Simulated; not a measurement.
# Tb4Pt4Bi, PBE: a self-consistent calculation at fixed positions

Program: an electronic-structure code (development build), plane waves with its own PAW datasets. The cell is a crystal's, with a point defect. It was generated, and needn't be a real material.

## Input

Lengths are in Å, energies in eV and positions fractional. Keys for the starting density, mixing and convergence are left out.

```yaml
crystal:
  lattice:
    - [7.539373, -0.030048, -0.011161]
    - [-0.019238, 4.850066, -0.04014]
    - [-0.008855, -0.049741, 6.025029]
  atoms:
    - { symbol: Tb, position: [0.026585, 0.294434, 0.651368] }
    - { symbol: Tb, position: [0.465708, 0.740569, 0.163612] }
    - { symbol: Tb, position: [0.524984, 0.238076, 0.832532] }
    - { symbol: Tb, position: [0.973191, 0.756623, 0.345616] }
    - { symbol: Pt, position: [0.16809, 0.262997, 0.154784] }
    - { symbol: Pt, position: [0.321174, 0.734651, 0.646507] }
    - { symbol: Pt, position: [0.681775, 0.282824, 0.350864] }
    - { symbol: Pt, position: [0.820188, 0.750665, 0.881765] }
    - { symbol: Bi, position: [0.393746, 0.165709, 0.437967] }
kpoints:
  mp_grid: { grid: [3, 4, 3], shift: [0.0, 0.5, 0.0] }
magnetization:
  spin_polarized: false
scf:
  occupations: { method: fermi_dirac }
  lower_state_search: "off"
hamiltonian:
  pseudopotentials: { kind: paw }
  xc: pbe
basis:
  ecutwfc: 420
```

## Result

- Free energy: -102244.8731 eV per cell, -11360.5415 eV per atom (its zero depends on the PAW datasets)
- Energy extrapolated to zero smearing: -102243.2682 eV per cell
- Valence electrons: 163
- k-points at the start of the run: 18
- Spin: not polarised

Electrons near each atom are the smooth valence density's integral over a sphere (radii in Å: Tb 1.40, Pt 1.40, Bi 1.40). The spheres may overlap, only waves up to 11 Å⁻¹ are summed, and the values aren't ionic charges.

| Atom | Electrons |
|---|---|
| Tb 1 | 16.90 |
| Tb 2 | 17.01 |
| Tb 3 | 17.02 |
| Tb 4 | 16.88 |
| Pt 5 | 17.02 |
| Pt 6 | 17.03 |
| Pt 7 | 17.16 |
| Pt 8 | 16.78 |
| Bi 9 | 13.70 |

Long-wave Fourier components of the smooth valence density, as its integral over the cell times exp(-iG·r), in electrons:

| h k l | d, Å | Re | Im |
|---|---|---|---|
| 1 0 0 | 7.539 | -9.15 | -8.49 |
| 0 0 1 | 6.024 | -12.1 | -7.18 |
| 0 1 0 | 4.849 | -3.19 | -8.91 |
| 1 0 -1 | 4.713 | -6.15 | 7.66 |
| 1 0 1 | 4.699 | -9.29 | 9.59 |
| 1 -1 0 | 4.093 | -1.69 | -8.98 |
| 1 1 0 | 4.064 | -11.1 | 3.96 |
| 0 1 -1 | 3.808 | -2.44 | 11.8 |
| 2 0 0 | 3.770 | 21.3 | 10.2 |
| 0 1 1 | 3.747 | 0.90 | 8.22 |
| 1 -1 1 | 3.405 | 17.5 | 2.89 |
| 1 1 -1 | 3.393 | -11.1 | -0.74 |
| 1 -1 -1 | 3.367 | 25.3 | 14.4 |
| 1 1 1 | 3.345 | -16.6 | -2.38 |

This state isn't known to be the ground state.
